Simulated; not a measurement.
# H2Al2Sr, r2SCAN: a self-consistent calculation at fixed positions

Program: an electronic-structure code (development build), plane waves with its own PAW datasets. The cell matches entry 1521079 of the Crystallography Open Database, at 1.019 times its volume per atom.

## Input

Lengths are in Å, energies in eV and positions fractional. Keys for the starting density, mixing and convergence are left out.

```yaml
crystal:
  lattice:
    - [2.277078, 3.94401, 0.0]
    - [-2.277078, 3.94401, 0.0]
    - [0.0, 0.0, 4.751507]
  atoms:
    - { symbol: H, position: [0.3333, 0.3334, 0.0976] }
    - { symbol: H, position: [0.6667, 0.6666, 0.9024] }
    - { symbol: Al, position: [0.3333, 0.3334, 0.4589] }
    - { symbol: Al, position: [0.6667, 0.6666, 0.5411] }
    - { symbol: Sr, position: [0.0, 0.0, 0.0] }
kpoints:
  mp_grid: { grid: [5, 5, 4], shift: [0.0, 0.0, 0.0] }
magnetization:
  spin_polarized: false
scf:
  occupations: { method: tetrahedron }
  lower_state_search: "off"
hamiltonian:
  pseudopotentials: { kind: paw }
  xc: r2scan
basis:
  ecutwfc: 500
```

## Result

- Free energy: -4669.6564 eV per cell, -933.9313 eV per atom (its zero depends on the PAW datasets)
- Valence electrons: 18
- k-points at the start of the run: 33
- Spin: not polarised

Electrons near each atom are the smooth valence density's integral over a sphere (radii in Å: H 0.66, Al 1.40, Sr 1.40). The spheres may overlap, only waves up to 11 Å⁻¹ are summed, and the values aren't ionic charges.

| Atom | Electrons |
|---|---|
| H 1 | 0.68 |
| H 2 | 0.68 |
| Al 3 | 2.18 |
| Al 4 | 2.18 |
| Sr 5 | 7.99 |

Long-wave Fourier components of the smooth valence density, as its integral over the cell times exp(-iG·r), in electrons:

| h k l | d, Å | Re | Im |
|---|---|---|---|
| 0 0 1 | 4.752 | 5.14 | 0.00 |
| 0 1 0 | 3.944 | 3.99 | 0.00 |
| 1 1 0 | 3.944 | 3.99 | 0.00 |
| 1 0 0 | 3.944 | 3.99 | 0.00 |
| 0 1 1 | 3.035 | 3.55 | 0.00 |
| 0 1 -1 | 3.035 | 5.58 | 0.00 |
| 1 0 1 | 3.035 | 3.55 | 0.00 |
| 1 0 -1 | 3.035 | 5.58 | 0.00 |
| 1 1 1 | 3.035 | 5.58 | 0.00 |
| 1 1 -1 | 3.035 | 3.55 | 0.00 |
| 0 0 2 | 2.376 | 4.01 | 0.00 |
| 1 2 0 | 2.277 | 4.06 | 0.00 |
| 1 -1 0 | 2.277 | 4.06 | 0.00 |
| 2 1 0 | 2.277 | 4.06 | 0.00 |

This state isn't known to be the ground state.
